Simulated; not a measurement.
# Rb11, PBE: a self-consistent calculation at fixed positions

Program: an electronic-structure code (development build), plane waves with its own PAW datasets. The system is an isolated atom, molecule or cluster in a periodic box.

## Input

Lengths are in Å, energies in eV and positions fractional. Keys for the starting density, mixing and convergence are left out.

```yaml
crystal:
  lattice:
    - [15.381637, 0.0, 0.0]
    - [0.0, 19.36206, 0.0]
    - [0.0, 0.0, 21.304898]
  atoms:
    - { symbol: Rb, position: [0.49919705, 0.501120458, 0.48793804] }
    - { symbol: Rb, position: [0.686544271, 0.523435467, 0.371652502] }
    - { symbol: Rb, position: [0.591581163, 0.568291045, 0.63940982] }
    - { symbol: Rb, position: [0.483976998, 0.305998907, 0.513872244] }
    - { symbol: Rb, position: [0.410212601, 0.545590492, 0.75782506] }
    - { symbol: Rb, position: [0.394179619, 0.239609903, 0.360261892] }
    - { symbol: Rb, position: [0.591500448, 0.454568577, 0.217759376] }
    - { symbol: Rb, position: [0.605887862, 0.760390097, 0.616112947] }
    - { symbol: Rb, position: [0.301615584, 0.281969042, 0.627373679] }
    - { symbol: Rb, position: [0.698384416, 0.715030618, 0.348456703] }
    - { symbol: Rb, position: [0.396421796, 0.350611657, 0.782240624] }
kpoints:
  mp_grid: { grid: [1, 1, 1], shift: [0.0, 0.0, 0.0] }
magnetization:
  spin_polarized: true
scf:
  occupations: { method: cold, width: 0.1461 }
hamiltonian:
  pseudopotentials: { kind: paw }
  xc: pbe
basis:
  ecutwfc: 420
```

## Result

- Free energy: -35935.2327 eV per cell, -3266.8393 eV per atom (its zero depends on the PAW datasets)
- Energy extrapolated to zero smearing: -35935.2220 eV per cell
- Valence electrons: 99
- k-points at the start of the run: 1
- Spin: collinear, with every site's spin moment under 0.01 μB

Electrons near each atom are the smooth valence density's integral over a sphere (radii in Å: Rb 1.40). The spheres may overlap, only waves up to 11 Å⁻¹ are summed, and the values aren't ionic charges.

| Atom | Electrons |
|---|---|
| Rb 1 | 7.44 |
| Rb 2 | 7.44 |
| Rb 3 | 7.44 |
| Rb 4 | 7.44 |
| Rb 5 | 7.43 |
| Rb 6 | 7.43 |
| Rb 7 | 7.43 |
| Rb 8 | 7.43 |
| Rb 9 | 7.43 |
| Rb 10 | 7.43 |
| Rb 11 | 7.43 |

Long-wave Fourier components of the smooth valence density, as its integral over the cell times exp(-iG·r), in electrons:

| h k l | d, Å | Re | Im |
|---|---|---|---|
| 0 0 1 | 21.305 | -48.8 | 7.54 |
| 0 1 0 | 19.362 | -53.0 | -10.3 |
| 1 0 0 | 15.382 | -68.3 | 6.59 |
| 0 1 1 | 14.329 | 22.2 | -1.20 |
| 0 1 -1 | 14.329 | 19.4 | 7.45 |
| 1 0 1 | 12.471 | 54.2 | -16.4 |
| 1 0 -1 | 12.471 | 12.2 | 1.60 |
| 1 1 0 | 12.044 | 7.49 | 1.06 |
| 1 -1 0 | 12.044 | 70.2 | -18.5 |
| 0 0 2 | 10.652 | -12.4 | 0.26 |
| 1 1 1 | 10.484 | -7.33 | 6.18 |
| 1 1 -1 | 10.484 | 15.4 | 0.93 |
| 1 -1 1 | 10.484 | -55.9 | 20.6 |
| 1 -1 -1 | 10.484 | -12.2 | 1.52 |

This state isn't known to be the ground state.
